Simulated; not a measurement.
# CeO6Ba2Ru, RPBE: a self-consistent calculation at fixed positions

Program: an electronic-structure code (development build), plane waves with its own PAW datasets. The cell is a known structure type with other elements put in, at an estimated volume. It was generated, and needn't be a real material.

## Input

Lengths are in Å, energies in eV and positions fractional. Keys for the starting density, mixing and convergence are left out.

```yaml
crystal:
  lattice:
    - [2.96734, 3.017964, 4.23785]
    - [2.970487, -2.997274, 4.23785]
    - [5.986645, 0.0, 0.0]
  atoms:
    - { symbol: Ce, position: [0.5, 0.5, 0.0] }
    - { symbol: O, position: [0.207, 0.749, 0.296] }
    - { symbol: O, position: [0.793, 0.251, 0.704] }
    - { symbol: O, position: [0.803, 0.247, 0.236] }
    - { symbol: O, position: [0.197, 0.753, 0.764] }
    - { symbol: Ba, position: [0.752, 0.74, 0.258] }
    - { symbol: Ba, position: [0.248, 0.26, 0.742] }
    - { symbol: Ru, position: [0.0, 0.0, 0.5] }
    - { symbol: O, position: [0.262, 0.188, 0.278] }
    - { symbol: O, position: [0.738, 0.812, 0.722] }
kpoints:
  mp_grid: { grid: [4, 4, 4], shift: [0.0, 0.0, 0.5] }
magnetization:
  spin_polarized: false
scf:
  occupations: { method: fermi_dirac, width: 0.0752 }
  lower_state_search: "off"
hamiltonian:
  pseudopotentials: { kind: paw }
  xc: rpbe
total_charge: -1
basis:
  ecutwfc: 420
```

## Result

- Free energy: -27801.6790 eV per cell, -2780.1679 eV per atom (its zero depends on the PAW datasets)
- Energy extrapolated to zero smearing: -27801.6269 eV per cell
- Valence electrons: 85
- k-points at the start of the run: 32
- Spin: not polarised

Electrons near each atom are the smooth valence density's integral over a sphere (radii in Å: Ce 1.40, O 0.95, Ba 1.40, Ru 1.40). The spheres may overlap, only waves up to 11 Å⁻¹ are summed, and the values aren't ionic charges.

| Atom | Electrons |
|---|---|
| Ce 1 | 9.61 |
| O 2 | 5.72 |
| O 3 | 5.72 |
| O 4 | 5.71 |
| O 5 | 5.71 |
| Ba 6 | 7.42 |
| Ba 7 | 7.42 |
| Ru 8 | 16.24 |
| O 9 | 5.72 |
| O 10 | 5.72 |

Long-wave Fourier components of the smooth valence density, as its integral over the cell times exp(-iG·r), in electrons:

| h k l | d, Å | Re | Im |
|---|---|---|---|
| 1 0 0 | 4.911 | 10.6 | 0.00 |
| 0 0 1 | 4.903 | -9.50 | 0.00 |
| 0 1 0 | 4.900 | 8.28 | 0.00 |
| 1 1 1 | 4.877 | -8.88 | 0.00 |
| 0 1 1 | 4.244 | -18.9 | 0.00 |
| 1 0 1 | 4.242 | -18.7 | 0.00 |
| 1 1 0 | 4.238 | 18.3 | 0.00 |
| 1 0 -1 | 3.008 | -12.6 | 0.00 |
| 1 -1 0 | 3.008 | 11.8 | 0.00 |
| 0 1 -1 | 3.002 | -12.9 | 0.00 |
| 2 1 1 | 2.995 | -13.0 | 0.00 |
| 1 1 2 | 2.993 | 12.3 | 0.00 |
| 1 2 1 | 2.990 | -12.9 | 0.00 |
| 1 -1 -1 | 2.566 | -1.54 | 0.00 |

This state isn't known to be the ground state.
